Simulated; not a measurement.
# AgNi, PBE: a self-consistent calculation at fixed positions

Program: an electronic-structure code (development build), plane waves with its own PAW datasets. The system is an isolated atom, molecule or cluster in a periodic box.

## Input

Lengths are in Å, energies in eV and positions fractional. Keys for the starting density, mixing and convergence are left out.

```yaml
crystal:
  lattice:
    - [15.781018, 0.0, 0.0]
    - [0.0, 10.650746, 0.0]
    - [0.0, 0.0, 12.247986]
  atoms:
    - { symbol: Ag, position: [0.348557037, 0.502714271, 0.559449836], spin: 1.0 }
    - { symbol: Ni, position: [0.651442963, 0.497285729, 0.440550164], spin: 2.0 }
kpoints:
  mp_grid: { grid: [1, 1, 1], shift: [0.0, 0.0, 0.0] }
magnetization:
  spin_polarized: true
scf:
  occupations: { method: gaussian, width: 0.1337 }
hamiltonian:
  pseudopotentials: { kind: paw }
  xc: pbe
basis:
  ecutwfc: 420
```

## Result

- Free energy: -13423.1017 eV per cell, -6711.5509 eV per atom (its zero depends on the PAW datasets)
- Energy extrapolated to zero smearing: -13423.0517 eV per cell
- Valence electrons: 37
- k-points at the start of the run: 1
- Spin: collinear
- Total spin moment of the cell: about 1.1 μB

Electrons near each atom are the smooth valence density's integral over a sphere (radii in Å: Ag 1.40, Ni 1.38). The spheres may overlap, only waves up to 11 Å⁻¹ are summed, and the values aren't ionic charges. The spin moments are the program's own, from other spheres that don't overlap.

| Atom | Electrons | Spin moment, μB |
|---|---|---|
| Ag 1 | 17.79 | -0.75 |
| Ni 2 | 16.79 | 1.86 |

Long-wave Fourier components of the smooth valence density, as its integral over the cell times exp(-iG·r), in electrons:

| h k l | d, Å | Re | Im |
|---|---|---|---|
| 1 0 0 | 15.781 | -21.2 | -0.73 |
| 0 0 1 | 12.248 | -33.6 | 0.31 |
| 0 1 0 | 10.651 | -35.8 | 0.01 |
| 1 0 1 | 9.676 | 29.8 | 0.42 |
| 1 0 -1 | 9.676 | 8.67 | 0.73 |
| 1 1 0 | 8.828 | 21.0 | 0.57 |
| 1 -1 0 | 8.828 | 20.0 | 0.59 |
| 0 1 1 | 8.037 | 32.3 | -0.25 |
| 0 1 -1 | 8.037 | 32.7 | 0.23 |
| 2 0 0 | 7.891 | -11.3 | 0.60 |
| 1 1 1 | 7.162 | -29.2 | -0.31 |
| 1 1 -1 | 7.162 | -8.96 | -0.55 |
| 1 -1 1 | 7.162 | -28.5 | -0.33 |
| 1 -1 -1 | 7.162 | -7.83 | -0.56 |

This state isn't known to be the ground state.
